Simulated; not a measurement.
# Zn2HgSnBi4, PBE: a self-consistent calculation at fixed positions

Program: an electronic-structure code (development build), plane waves with its own PAW datasets. The cell is a known structure type with other elements put in, at an estimated volume. It was generated, and needn't be a real material.

## Input

Lengths are in Å, energies in eV and positions fractional. Keys for the starting density, mixing and convergence are left out.

```yaml
crystal:
  lattice:
    - [-3.973292, 3.973292, 3.386549]
    - [3.973292, -3.973292, 3.386549]
    - [3.973292, 3.973292, -3.386549]
  atoms:
    - { symbol: Zn, position: [0.5, 0.0, 0.5] }
    - { symbol: Zn, position: [0.0, 0.5, 0.5] }
    - { symbol: Hg, position: [0.5, 0.5, 0.0] }
    - { symbol: Sn, position: [0.0, 0.0, 0.0] }
    - { symbol: Bi, position: [0.42321, 0.42321, 0.36514] }
    - { symbol: Bi, position: [0.57679, 0.94193, 0.0] }
    - { symbol: Bi, position: [0.05807, 0.05807, 0.63486] }
    - { symbol: Bi, position: [0.94193, 0.57679, 0.0] }
kpoints:
  mp_grid: { grid: [4, 4, 3], shift: [0.5, 0.5, 0.0] }
magnetization:
  spin_polarized: false
scf:
  occupations: { method: fermi_dirac }
  lower_state_search: "off"
hamiltonian:
  pseudopotentials: { kind: paw }
  xc: pbe
basis:
  ecutwfc: 420
```

## Result

- Free energy: -76056.6539 eV per cell, -9507.0817 eV per atom (its zero depends on the PAW datasets)
- Energy extrapolated to zero smearing: -76056.5766 eV per cell
- Valence electrons: 118
- k-points at the start of the run: 16
- Spin: not polarised

Electrons near each atom are the smooth valence density's integral over a sphere (radii in Å: Zn 1.40, Hg 1.40, Sn 1.40, Bi 1.40). The spheres may overlap, only waves up to 11 Å⁻¹ are summed, and the values aren't ionic charges.

| Atom | Electrons |
|---|---|
| Zn 1 | 10.87 |
| Zn 2 | 10.87 |
| Hg 3 | 18.86 |
| Sn 4 | 12.70 |
| Bi 5 | 12.91 |
| Bi 6 | 12.91 |
| Bi 7 | 12.91 |
| Bi 8 | 12.91 |

Long-wave Fourier components of the smooth valence density, as its integral over the cell times exp(-iG·r), in electrons:

| h k l | d, Å | Re | Im |
|---|---|---|---|
| 0 0 1 | 5.619 | 15.9 | 0.00 |
| 1 -1 0 | 5.619 | 15.8 | 0.00 |
| 0 1 0 | 5.155 | -4.34 | 0.00 |
| 0 1 -1 | 5.155 | -4.35 | 0.00 |
| 1 0 0 | 5.155 | -4.34 | 0.00 |
| 1 0 -1 | 5.155 | -4.35 | 0.00 |
| 1 -1 1 | 3.973 | 17.4 | 0.00 |
| 1 -1 -1 | 3.973 | 17.4 | 0.00 |
| 1 1 -1 | 3.386 | 5.25 | 0.00 |
| 0 1 1 | 3.147 | -4.99 | 22.6 |
| 0 1 -2 | 3.147 | -4.99 | 22.6 |
| 1 0 1 | 3.147 | -4.99 | 22.6 |
| 1 0 -2 | 3.147 | -4.99 | 22.6 |
| 1 -2 0 | 3.147 | -4.99 | 22.6 |

This state isn't known to be the ground state.
